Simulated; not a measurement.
# Cr8, PBE: a self-consistent calculation at fixed positions

Program: an electronic-structure code (development build), plane waves with its own PAW datasets. The cell is a known structure type with other elements put in, then strained and with its atoms displaced. It was generated, and needn't be a real material.

## Input

Lengths are in Å, energies in eV and positions fractional. Keys for the starting density, mixing and convergence are left out.

```yaml
crystal:
  lattice:
    - [4.793236, -0.013731, 0.020962]
    - [-0.013731, 4.701223, -0.020616]
    - [0.020962, -0.020616, 4.766341]
  atoms:
    - { symbol: Cr, position: [0.26184, 0.014951, 0.489779] }
    - { symbol: Cr, position: [0.508624, 0.751277, 0.992444] }
    - { symbol: Cr, position: [0.74284, 0.004157, 0.498455] }
    - { symbol: Cr, position: [0.502149, 0.264132, 0.997205] }
    - { symbol: Cr, position: [0.984273, 0.482845, 0.761147] }
    - { symbol: Cr, position: [0.018922, 0.501126, 0.272638] }
    - { symbol: Cr, position: [0.005598, 0.989914, 0.992413] }
    - { symbol: Cr, position: [0.491949, 0.512626, 0.507381] }
kpoints:
  mp_grid: { grid: [4, 4, 4], shift: [0.5, 0.0, 0.0] }
magnetization:
  spin_polarized: false
scf:
  occupations: { method: gaussian, width: 0.2868 }
  lower_state_search: "off"
hamiltonian:
  pseudopotentials: { kind: paw }
  xc: pbe
basis:
  ecutwfc: 420
```

## Result

- Free energy: -27020.0361 eV per cell, -3377.5045 eV per atom (its zero depends on the PAW datasets)
- Energy extrapolated to zero smearing: -27019.8830 eV per cell
- Valence electrons: 112
- k-points at the start of the run: 32
- Spin: not polarised

Electrons near each atom are the smooth valence density's integral over a sphere (radii in Å: Cr 1.40). The spheres may overlap, only waves up to 11 Å⁻¹ are summed, and the values aren't ionic charges.

| Atom | Electrons |
|---|---|
| Cr 1 | 13.60 |
| Cr 2 | 13.62 |
| Cr 3 | 13.56 |
| Cr 4 | 13.59 |
| Cr 5 | 13.59 |
| Cr 6 | 13.56 |
| Cr 7 | 13.55 |
| Cr 8 | 13.65 |

Long-wave Fourier components of the smooth valence density, as its integral over the cell times exp(-iG·r), in electrons:

| h k l | d, Å | Re | Im |
|---|---|---|---|
| 1 0 0 | 4.793 | -1.53 | -0.43 |
| 0 0 1 | 4.766 | -0.85 | 1.09 |
| 0 1 0 | 4.701 | -0.92 | -0.87 |
| 1 0 1 | 3.394 | -2.25 | 0.56 |
| 1 -1 0 | 3.366 | 0.65 | 1.54 |
| 1 0 -1 | 3.365 | 3.22 | 1.54 |
| 0 1 -1 | 3.361 | -0.81 | 1.76 |
| 1 1 0 | 3.347 | -1.19 | -0.70 |
| 0 1 1 | 3.333 | 0.63 | 0.23 |
| 1 -1 1 | 2.765 | 2.37 | -1.41 |
| 1 1 -1 | 2.739 | -0.03 | -0.92 |
| 1 1 1 | 2.739 | 5.35 | 1.01 |
| 1 -1 -1 | 2.733 | 2.07 | -2.84 |
| 2 0 0 | 2.397 | 31.1 | -0.67 |

This state isn't known to be the ground state.
